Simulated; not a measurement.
# ZrPt3Nd2Pd6, a composed functional: a self-consistent calculation at fixed positions

Program: an electronic-structure code (development build), plane waves with its own PAW datasets. The cell is a stack of two films. It was generated, and needn't be a real material.

## Input

Lengths are in Å, energies in eV and positions fractional. Keys for the starting density, mixing and convergence are left out.

```yaml
crystal:
  lattice:
    - [4.290432, 0.01411, 0.031953]
    - [0.01411, 4.111375, 0.035884]
    - [0.100085, 0.112399, 12.901062]
  atoms:
    - { symbol: Zr, position: [0.662944, 0.144847, 0.074056] }
    - { symbol: Pt, position: [0.168778, 0.144524, 0.230559] }
    - { symbol: Pt, position: [0.174254, 0.636552, 0.072718] }
    - { symbol: Pt, position: [0.657081, 0.631833, 0.230149] }
    - { symbol: Nd, position: [0.483752, 0.651538, 0.556285] }
    - { symbol: Nd, position: [0.482039, 0.649659, 0.892121] }
    - { symbol: Pd, position: [0.486577, 0.169836, 0.397306] }
    - { symbol: Pd, position: [0.464917, 0.136635, 0.725693] }
    - { symbol: Pd, position: [0.979855, 0.667656, 0.384972] }
    - { symbol: Pd, position: [0.971767, 0.654133, 0.733215] }
    - { symbol: Pd, position: [0.970709, 0.131305, 0.560528] }
    - { symbol: Pd, position: [0.96091, 0.137415, 0.893348] }
kpoints:
  mp_grid: { grid: [4, 5, 2], shift: [0.5, 0.5, 0.0] }
magnetization:
  spin_polarized: false
scf:
  occupations: { method: gaussian, width: 0.0704 }
  lower_state_search: "off"
hamiltonian:
  pseudopotentials: { kind: paw }
  xc: { exchange: { slater: 0.39, pbe: 0.61 }, correlation: pbesol }
basis:
  ecutwfc: 420
```

## Result

- Free energy: -97272.1823 eV per cell, -8106.0152 eV per atom (its zero depends on the PAW datasets)
- Energy extrapolated to zero smearing: -97272.0794 eV per cell
- Valence electrons: 202
- k-points at the start of the run: 20
- Spin: not polarised

Electrons near each atom are the smooth valence density's integral over a sphere (radii in Å: Zr 1.40, Pt 1.40, Nd 1.40, Pd 1.40). The spheres may overlap, only waves up to 11 Å⁻¹ are summed, and the values aren't ionic charges.

| Atom | Electrons |
|---|---|
| Zr 1 | 9.99 |
| Pt 2 | 16.85 |
| Pt 3 | 16.96 |
| Pt 4 | 16.90 |
| Nd 5 | 11.59 |
| Nd 6 | 11.73 |
| Pd 7 | 17.22 |
| Pd 8 | 17.20 |
| Pd 9 | 17.23 |
| Pd 10 | 17.20 |
| Pd 11 | 17.19 |
| Pd 12 | 17.31 |

Long-wave Fourier components of the smooth valence density, as its integral over the cell times exp(-iG·r), in electrons:

| h k l | d, Å | Re | Im |
|---|---|---|---|
| 0 0 1 | 12.899 | -6.14 | -4.54 |
| 0 0 2 | 6.449 | -13.4 | 3.36 |
| 0 0 3 | 4.300 | -2.60 | -5.21 |
| 1 0 0 | 4.290 | 11.0 | -1.77 |
| 0 1 0 | 4.111 | 4.47 | -2.35 |
| 1 0 1 | 4.089 | -1.53 | -0.36 |
| 1 0 -1 | 4.052 | 6.34 | -9.04 |
| 0 1 1 | 3.937 | -1.30 | 13.0 |
| 0 1 -1 | 3.897 | -9.62 | -3.59 |
| 1 0 2 | 3.597 | -1.88 | 0.34 |
| 1 0 -2 | 3.547 | 10.4 | -1.79 |
| 0 1 2 | 3.494 | 5.11 | -0.34 |
| 0 1 -2 | 3.439 | -0.65 | -5.13 |
| 0 0 4 | 3.225 | -1.08 | 4.73 |

This state isn't known to be the ground state.
